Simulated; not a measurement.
# LiF6Ir, r2SCAN with spin-orbit coupling: a self-consistent calculation at fixed positions

Program: an electronic-structure code (development build), plane waves with its own PAW datasets. The cell is a crystal's, with a point defect. It was generated, and needn't be a real material.

## Input

Lengths are in Å, energies in eV and positions fractional. Keys for the starting density, mixing and convergence are left out.

```yaml
crystal:
  lattice:
    - [2.515483, 4.349002, -0.027463]
    - [-2.281165, 4.213718, -0.057268]
    - [-2.332525, 1.315576, 4.486214]
  atoms:
    - { symbol: Li, position: [0.488754, 0.997057, 0.501364] }
    - { symbol: F, position: [0.037821, 0.005209, 0.986194] }
    - { symbol: F, position: [0.287022, 0.097128, 0.761062] }
    - { symbol: F, position: [0.617601, 0.52425, 0.789306] }
    - { symbol: Ir, position: [0.877514, 0.898796, 0.762397] }
    - { symbol: F, position: [0.770355, 0.855259, 0.222826] }
    - { symbol: F, position: [0.372482, 0.561723, 0.239091] }
    - { symbol: F, position: [0.090252, 0.139218, 0.213688] }
kpoints:
  mp_grid: { grid: [5, 5, 4], shift: [0.5, 0.0, 0.5] }
magnetization:
  noncollinear: true
  spin_orbit: true
scf:
  occupations: { method: methfessel_paxton, width: 0.0254 }
hamiltonian:
  pseudopotentials: { kind: paw_fr }
  xc: r2scan
basis:
  ecutwfc: 500
```

## Result

- Free energy: -16969.0414 eV per cell, -2121.1302 eV per atom (its zero depends on the PAW datasets)
- Energy extrapolated to zero smearing: -16969.0415 eV per cell
- Valence electrons: 62
- k-points at the start of the run: 50
- Spin: spinor wavefunctions, with every site's spin moment under 0.01 μB

Electrons near each atom are the smooth valence density's integral over a sphere (radii in Å: Li 1.40, F 0.96, Ir 1.40). The spheres may overlap, only waves up to 11 Å⁻¹ are summed, and the values aren't ionic charges.

| Atom | Electrons |
|---|---|
| Li 1 | 4.42 |
| F 2 | 6.74 |
| F 3 | 6.62 |
| F 4 | 6.61 |
| Ir 5 | 15.50 |
| F 6 | 6.59 |
| F 7 | 6.55 |
| F 8 | 6.59 |

Long-wave Fourier components of the smooth valence density, as the integral over the cell of the density times exp(-iG·r), in electrons:

| h k l | d, Å | Re | Im |
|---|---|---|---|
| 0 0 1 | 4.514 | 9.69 | 7.04 |
| 1 1 0 | 4.101 | 6.83 | 2.09 |
| 1 0 0 | 4.085 | 7.89 | 3.59 |
| 0 1 1 | 3.888 | 2.55 | 7.54 |
| 1 0 -1 | 3.617 | 15.2 | -1.31 |
| 1 1 1 | 3.583 | 6.27 | -2.72 |
| 0 1 0 | 3.529 | 17.4 | 6.28 |
| 1 1 -1 | 2.681 | 7.47 | -1.46 |
| 1 0 1 | 2.658 | 1.17 | 0.50 |
| 0 1 2 | 2.580 | -2.19 | -6.71 |
| 2 1 0 | 2.512 | -8.45 | 2.10 |
| 1 -1 -1 | 2.395 | -4.37 | -4.14 |
| 1 2 1 | 2.392 | -11.2 | 1.80 |
| 1 0 -2 | 2.288 | 1.88 | -1.90 |

A later search on this cell and these settings reached a state 84 meV per atom lower, so the state above isn't the ground state.
